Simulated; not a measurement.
# Ba3B2Sb4, a composed functional: a self-consistent calculation at fixed positions

Program: an electronic-structure code (development build), plane waves with its own PAW datasets. The cell is disordered. It was generated, and needn't be a real material.

## Input

Lengths are in Å, energies in eV and positions fractional. Keys for the starting density, mixing and convergence are left out.

```yaml
crystal:
  lattice:
    - [6.746015, 0.925833, 0.4671]
    - [1.080914, 6.081842, -1.402458]
    - [0.604467, 4.351242, 6.315581]
  atoms:
    - { symbol: Ba, position: [0.333801, 0.211129, 0.180264] }
    - { symbol: Ba, position: [0.796498, 0.108847, 0.445766] }
    - { symbol: Ba, position: [0.606796, 0.734846, 0.948415] }
    - { symbol: B, position: [0.74733, 0.738647, 0.299162] }
    - { symbol: B, position: [0.473053, 0.574734, 0.380988] }
    - { symbol: Sb, position: [0.134921, 0.757114, 0.209238] }
    - { symbol: Sb, position: [0.962839, 0.484304, 0.575755] }
    - { symbol: Sb, position: [0.933818, 0.212848, 0.973799] }
    - { symbol: Sb, position: [0.188224, 0.985608, 0.704937] }
kpoints:
  mp_grid: { grid: [3, 3, 3], shift: [0.0, 0.5, 0.5] }
magnetization:
  spin_polarized: false
scf:
  occupations: { method: gaussian, width: 0.1111 }
  lower_state_search: "off"
hamiltonian:
  pseudopotentials: { kind: paw }
  xc: { exchange: rpw86, correlation: lda }
basis:
  ecutwfc: 420
```

## Result

- Free energy: -44902.9735 eV per cell, -4989.2193 eV per atom (its zero depends on the PAW datasets)
- Energy extrapolated to zero smearing: -44902.9594 eV per cell
- Valence electrons: 96
- k-points at the start of the run: 14
- Spin: not polarised

Electrons near each atom are the smooth valence density's integral over a sphere (radii in Å: Ba 1.40, B 1.15, Sb 1.40). The spheres may overlap, only waves up to 11 Å⁻¹ are summed, and the values aren't ionic charges.

| Atom | Electrons |
|---|---|
| Ba 1 | 7.39 |
| Ba 2 | 7.43 |
| Ba 3 | 7.41 |
| B 4 | 2.38 |
| B 5 | 2.25 |
| Sb 6 | 13.23 |
| Sb 7 | 13.18 |
| Sb 8 | 13.24 |
| Sb 9 | 13.14 |

Long-wave Fourier components of the smooth valence density, as its integral over the cell times exp(-iG·r), in electrons:

| h k l | d, Å | Re | Im |
|---|---|---|---|
| 0 0 1 | 7.083 | 1.47 | -3.40 |
| 1 0 0 | 6.500 | 28.4 | -6.13 |
| 0 1 0 | 5.721 | 7.57 | -0.32 |
| 0 1 1 | 5.431 | 14.3 | 2.44 |
| 1 0 1 | 5.096 | -7.16 | 4.68 |
| 1 1 1 | 4.980 | 31.2 | -12.7 |
| 1 1 0 | 4.875 | 6.57 | -17.5 |
| 1 0 -1 | 4.532 | -2.37 | -7.26 |
| 1 -1 0 | 3.881 | -8.59 | -2.83 |
| 0 1 -1 | 3.861 | -0.31 | -6.53 |
| 1 -1 -1 | 3.656 | 9.13 | 8.35 |
| 0 1 2 | 3.601 | -9.27 | -14.1 |
| 1 1 2 | 3.571 | -4.78 | -1.00 |
| 0 0 2 | 3.542 | 0.98 | -10.7 |

This state isn't known to be the ground state.
